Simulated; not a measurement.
# PtOs3N, r2SCAN: a self-consistent calculation at fixed positions

Program: an electronic-structure code (development build), plane waves with its own PAW datasets. The cell is a known structure type with other elements put in, then strained and with its atoms displaced. It was generated, and needn't be a real material.

## Input

Lengths are in Å, energies in eV and positions fractional. Keys for the starting density, mixing and convergence are left out.

```yaml
crystal:
  lattice:
    - [3.987342, -0.02181, -0.024898]
    - [-0.02181, 4.026049, 0.001517]
    - [-0.024898, 0.001517, 4.003575]
  atoms:
    - { symbol: Pt, position: [0.961371, 0.959427, 0.979513] }
    - { symbol: Os, position: [0.958712, 0.497246, 0.523003] }
    - { symbol: Os, position: [0.47814, 0.994044, 0.5327] }
    - { symbol: Os, position: [0.566322, 0.529306, 0.977982] }
    - { symbol: "N", position: [0.479711, 0.476095, 0.462096] }
kpoints:
  mp_grid: { grid: [5, 5, 5], shift: [0.5, 0.0, 0.5] }
magnetization:
  spin_polarized: false
scf:
  occupations: { method: fermi_dirac, width: 0.0124 }
  lower_state_search: "off"
hamiltonian:
  pseudopotentials: { kind: paw }
  xc: r2scan
basis:
  ecutwfc: 500
```

## Result

- Free energy: -47109.4406 eV per cell, -9421.8881 eV per atom (its zero depends on the PAW datasets)
- Energy extrapolated to zero smearing: -47109.4396 eV per cell
- Valence electrons: 71
- k-points at the start of the run: 63
- Spin: not polarised

Electrons near each atom are the smooth valence density's integral over a sphere (radii in Å: Pt 1.40, Os 1.40, N 1.02). The spheres may overlap, only waves up to 11 Å⁻¹ are summed, and the values aren't ionic charges.

| Atom | Electrons |
|---|---|
| Pt 1 | 17.40 |
| Os 2 | 15.43 |
| Os 3 | 15.27 |
| Os 4 | 15.54 |
| N 5 | 5.48 |

Long-wave Fourier components of the smooth valence density, as its integral over the cell times exp(-iG·r), in electrons:

| h k l | d, Å | Re | Im |
|---|---|---|---|
| 0 1 0 | 4.026 | -2.07 | 5.16 |
| 0 0 1 | 4.003 | -1.63 | 6.40 |
| 1 0 0 | 3.987 | -1.53 | 8.76 |
| 1 -1 0 | 2.848 | 4.88 | -5.16 |
| 1 0 -1 | 2.843 | 6.23 | 4.85 |
| 0 1 1 | 2.840 | 3.87 | 5.83 |
| 0 1 -1 | 2.838 | 5.29 | 3.08 |
| 1 1 0 | 2.818 | 2.36 | -2.90 |
| 1 0 1 | 2.808 | 4.21 | 5.58 |
| 1 -1 -1 | 2.331 | 24.0 | 1.67 |
| 1 1 -1 | 2.313 | 21.7 | 3.50 |
| 1 -1 1 | 2.311 | 24.9 | -0.28 |
| 1 1 1 | 2.295 | 22.8 | 1.16 |
| 0 2 0 | 2.013 | 22.8 | 2.51 |

This state isn't known to be the ground state.
